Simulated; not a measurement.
# Cu4S6Sn2, a composed functional: a self-consistent calculation at fixed positions

Program: an electronic-structure code (development build), plane waves with its own PAW datasets. The cell matches entry 1526187 of the Crystallography Open Database, at 0.963 times its volume per atom.

## Input

Lengths are in Å, energies in eV and positions fractional. Keys for the starting density, mixing and convergence are left out.

```yaml
crystal:
  lattice:
    - [3.28521612, 5.69690941, 0.0]
    - [3.28521612, -5.69690941, 0.0]
    - [2.18529831, 0.0, -6.20894489]
  atoms:
    - { symbol: Cu, position: [0.243, 0.7304, 0.5016] }
    - { symbol: Cu, position: [0.7304, 0.243, 0.0016] }
    - { symbol: Cu, position: [0.3872, 0.5622, 0.0181] }
    - { symbol: Cu, position: [0.5622, 0.3872, 0.5181] }
    - { symbol: S, position: [0.7767, 0.9323, 0.8877] }
    - { symbol: S, position: [0.9323, 0.7767, 0.3877] }
    - { symbol: S, position: [0.5968, 0.121, 0.3821] }
    - { symbol: S, position: [0.121, 0.5968, 0.8821] }
    - { symbol: S, position: [0.4684, 0.2874, 0.8815] }
    - { symbol: S, position: [0.2874, 0.4684, 0.3815] }
    - { symbol: Sn, position: [0.0898, 0.9102, 0.0] }
    - { symbol: Sn, position: [0.9102, 0.0898, 0.5] }
kpoints:
  mp_grid: { grid: [4, 4, 3], shift: [0.5, 0.5, 0.5] }
magnetization:
  spin_polarized: false
scf:
  occupations: { method: fermi_dirac }
  lower_state_search: "off"
hamiltonian:
  pseudopotentials: { kind: paw }
  xc: { exchange: { rpw86: 0.11, slater: 0.89 }, correlation: pbe }
basis:
  ecutwfc: 420
```

## Result

- Free energy: -43015.5892 eV per cell, -3584.6324 eV per atom (its zero depends on the PAW datasets)
- Energy extrapolated to zero smearing: -43015.5829 eV per cell
- Valence electrons: 140
- k-points at the start of the run: 16
- Spin: not polarised

Electrons near each atom are the smooth valence density's integral over a sphere (radii in Å: Cu 1.40, S 1.32, Sn 1.40). The spheres may overlap, only waves up to 11 Å⁻¹ are summed, and the values aren't ionic charges.

| Atom | Electrons |
|---|---|
| Cu 1 | 18.83 |
| Cu 2 | 18.83 |
| Cu 3 | 18.85 |
| Cu 4 | 18.85 |
| S 5 | 5.43 |
| S 6 | 5.43 |
| S 7 | 5.44 |
| S 8 | 5.44 |
| S 9 | 5.52 |
| S 10 | 5.52 |
| Sn 11 | 12.52 |
| Sn 12 | 12.52 |

Long-wave Fourier components of the smooth valence density, as its integral over the cell times exp(-iG·r), in electrons:

| h k l | d, Å | Re | Im |
|---|---|---|---|
| 1 -1 0 | 5.697 | -9.24 | 0.00 |
| 0 1 0 | 5.444 | -12.4 | -4.36 |
| 1 0 0 | 5.444 | -12.4 | -4.36 |
| 0 1 1 | 4.855 | 1.71 | -5.00 |
| 1 0 1 | 4.855 | -1.71 | 5.00 |
| 1 -1 1 | 4.198 | 3.14 | 8.59 |
| 1 -1 -1 | 4.198 | -3.14 | 8.59 |
| 0 1 -1 | 3.605 | -1.71 | -5.55 |
| 1 0 -1 | 3.605 | 1.71 | 5.55 |
| 1 -2 0 | 3.238 | 5.59 | -2.71 |
| 2 -1 0 | 3.238 | 5.59 | 2.71 |
| 0 1 2 | 3.116 | -12.4 | 1.35 |
| 1 0 2 | 3.116 | -12.4 | 1.35 |
| 0 0 2 | 3.104 | 76.7 | 8.99 |

This state isn't known to be the ground state.
